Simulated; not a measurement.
# InKRb2F6, r2SCAN: a self-consistent calculation at fixed positions

Program: an electronic-structure code (development build), plane waves with its own PAW datasets. The cell matches entry 1529482 of the Crystallography Open Database, at 0.978 times its volume per atom.

## Input

Lengths are in Å, energies in eV and positions fractional. Keys for the starting density, mixing and convergence are left out.

```yaml
crystal:
  lattice:
    - [0.0, 4.511541, 4.511541]
    - [4.511541, 0.0, 4.511541]
    - [4.511541, 4.511541, 0.0]
  atoms:
    - { symbol: In, position: [0.0, 0.0, 0.0] }
    - { symbol: K, position: [0.5, 0.5, 0.5] }
    - { symbol: Rb, position: [0.25, 0.25, 0.25] }
    - { symbol: Rb, position: [0.75, 0.75, 0.75] }
    - { symbol: F, position: [0.228, 0.228, 0.772] }
    - { symbol: F, position: [0.772, 0.772, 0.228] }
    - { symbol: F, position: [0.772, 0.228, 0.228] }
    - { symbol: F, position: [0.228, 0.772, 0.772] }
    - { symbol: F, position: [0.228, 0.772, 0.228] }
    - { symbol: F, position: [0.772, 0.228, 0.772] }
kpoints:
  mp_grid: { grid: [4, 4, 4], shift: [0.0, 0.0, 0.0] }
magnetization:
  spin_polarized: false
scf:
  occupations: { method: fermi_dirac }
  lower_state_search: "off"
hamiltonian:
  pseudopotentials: { kind: paw }
  xc: r2scan
basis:
  ecutwfc: 500
```

## Result

- Free energy: -18581.2078 eV per cell, -1858.1208 eV per atom (its zero depends on the PAW datasets)
- Energy extrapolated to zero smearing: -18581.2078 eV per cell
- Valence electrons: 82
- k-points at the start of the run: 8
- Spin: not polarised

Electrons near each atom are the smooth valence density's integral over a sphere (radii in Å: In 1.40, K 1.40, Rb 1.40, F 0.96). The spheres may overlap, only waves up to 11 Å⁻¹ are summed, and the values aren't ionic charges.

| Atom | Electrons |
|---|---|
| In 1 | 11.80 |
| K 2 | 7.96 |
| Rb 3 | 7.44 |
| Rb 4 | 7.44 |
| F 5 | 6.74 |
| F 6 | 6.74 |
| F 7 | 6.74 |
| F 8 | 6.74 |
| F 9 | 6.74 |
| F 10 | 6.74 |

Long-wave Fourier components of the smooth valence density, as its integral over the cell times exp(-iG·r), in electrons:

| h k l | d, Å | Re | Im |
|---|---|---|---|
| 0 0 1 | 5.210 | 8.59 | 0.00 |
| 0 1 0 | 5.210 | 8.59 | 0.00 |
| 1 0 0 | 5.210 | 8.59 | 0.00 |
| 1 1 1 | 5.210 | 8.59 | 0.00 |
| 0 1 1 | 4.511 | 17.6 | 0.00 |
| 1 0 1 | 4.511 | 17.6 | 0.00 |
| 1 1 0 | 4.511 | 17.6 | 0.00 |
| 1 2 1 | 3.190 | 11.6 | 0.00 |
| 2 1 1 | 3.190 | 11.6 | 0.00 |
| 0 1 -1 | 3.190 | 11.6 | 0.00 |
| 1 0 -1 | 3.190 | 11.6 | 0.00 |
| 1 1 2 | 3.190 | 11.6 | 0.00 |
| 1 -1 0 | 3.190 | 11.6 | 0.00 |
| 0 1 2 | 2.721 | 0.95 | 0.00 |

This state isn't known to be the ground state.
